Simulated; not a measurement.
# Te6C4Ti2, a composed functional: a self-consistent calculation at fixed positions

Program: an electronic-structure code (development build), plane waves with its own PAW datasets. The cell is a known structure type with other elements put in, then strained and with its atoms displaced. It was generated, and needn't be a real material.

## Input

Lengths are in Å, energies in eV and positions fractional. Keys for the starting density, mixing and convergence are left out.

```yaml
crystal:
  lattice:
    - [-0.023142, 3.907784, 0.037499]
    - [9.600429, -2.011399, 0.01326]
    - [0.684221, -0.070732, -6.785245]
  atoms:
    - { symbol: Te, position: [0.478833, 0.814892, 0.86707] }
    - { symbol: Te, position: [0.62639, 0.160344, 0.14098] }
    - { symbol: Te, position: [0.074849, 0.204097, 0.701704] }
    - { symbol: Te, position: [0.897999, 0.825966, 0.295065] }
    - { symbol: C, position: [0.911202, 0.904568, 0.621603] }
    - { symbol: C, position: [0.103448, 0.088126, 0.363721] }
    - { symbol: C, position: [0.329584, 0.5676, 0.915416] }
    - { symbol: C, position: [0.697492, 0.416541, 0.092612] }
    - { symbol: Ti, position: [0.311285, 0.694805, 0.57851] }
    - { symbol: Ti, position: [0.638775, 0.291375, 0.448689] }
    - { symbol: Te, position: [0.272294, 0.48344, 0.314431] }
    - { symbol: Te, position: [0.761054, 0.510895, 0.73981] }
kpoints:
  mp_grid: { grid: [5, 2, 3], shift: [0.0, 0.5, 0.0] }
magnetization:
  spin_polarized: false
scf:
  occupations: { method: methfessel_paxton, width: 0.048 }
  lower_state_search: "off"
hamiltonian:
  pseudopotentials: { kind: paw }
  xc: { exchange: r2scan, correlation: pbesol }
total_charge: 2
basis:
  ecutwfc: 500
```

## Result

- Free energy: -48055.3701 eV per cell, -4004.6142 eV per atom (its zero depends on the PAW datasets)
- Energy extrapolated to zero smearing: -48055.3699 eV per cell
- Valence electrons: 134
- k-points at the start of the run: 15
- Spin: not polarised

Electrons near each atom are the smooth valence density's integral over a sphere (radii in Å: Te 1.40, C 1.06, Ti 1.40). The spheres may overlap, only waves up to 11 Å⁻¹ are summed, and the values aren't ionic charges.

| Atom | Electrons |
|---|---|
| Te 1 | 14.06 |
| Te 2 | 13.94 |
| Te 3 | 14.01 |
| Te 4 | 13.91 |
| C 5 | 3.18 |
| C 6 | 3.17 |
| C 7 | 3.37 |
| C 8 | 3.23 |
| Ti 9 | 10.89 |
| Ti 10 | 10.87 |
| Te 11 | 14.03 |
| Te 12 | 14.06 |

Long-wave Fourier components of the smooth valence density, as its integral over the cell times exp(-iG·r), in electrons:

| h k l | d, Å | Re | Im |
|---|---|---|---|
| 0 1 0 | 9.543 | -11.8 | -0.99 |
| 0 0 1 | 6.787 | -14.5 | 1.89 |
| 0 1 1 | 5.802 | -0.44 | -3.34 |
| 0 1 -1 | 5.294 | 15.6 | 8.23 |
| 0 2 0 | 4.772 | -16.4 | 1.19 |
| 0 2 1 | 4.094 | 13.0 | -6.58 |
| 1 -1 0 | 3.835 | -2.35 | 8.54 |
| 1 0 0 | 3.820 | -7.09 | 6.61 |
| 0 2 -1 | 3.737 | -1.51 | 2.84 |
| 1 -1 -1 | 3.395 | -2.30 | 3.87 |
| 0 0 2 | 3.393 | -24.9 | 3.93 |
| 1 -2 0 | 3.344 | 14.5 | -1.94 |
| 1 0 1 | 3.329 | -9.66 | 8.37 |
| 1 0 -1 | 3.329 | -16.1 | 6.52 |

This state isn't known to be the ground state.
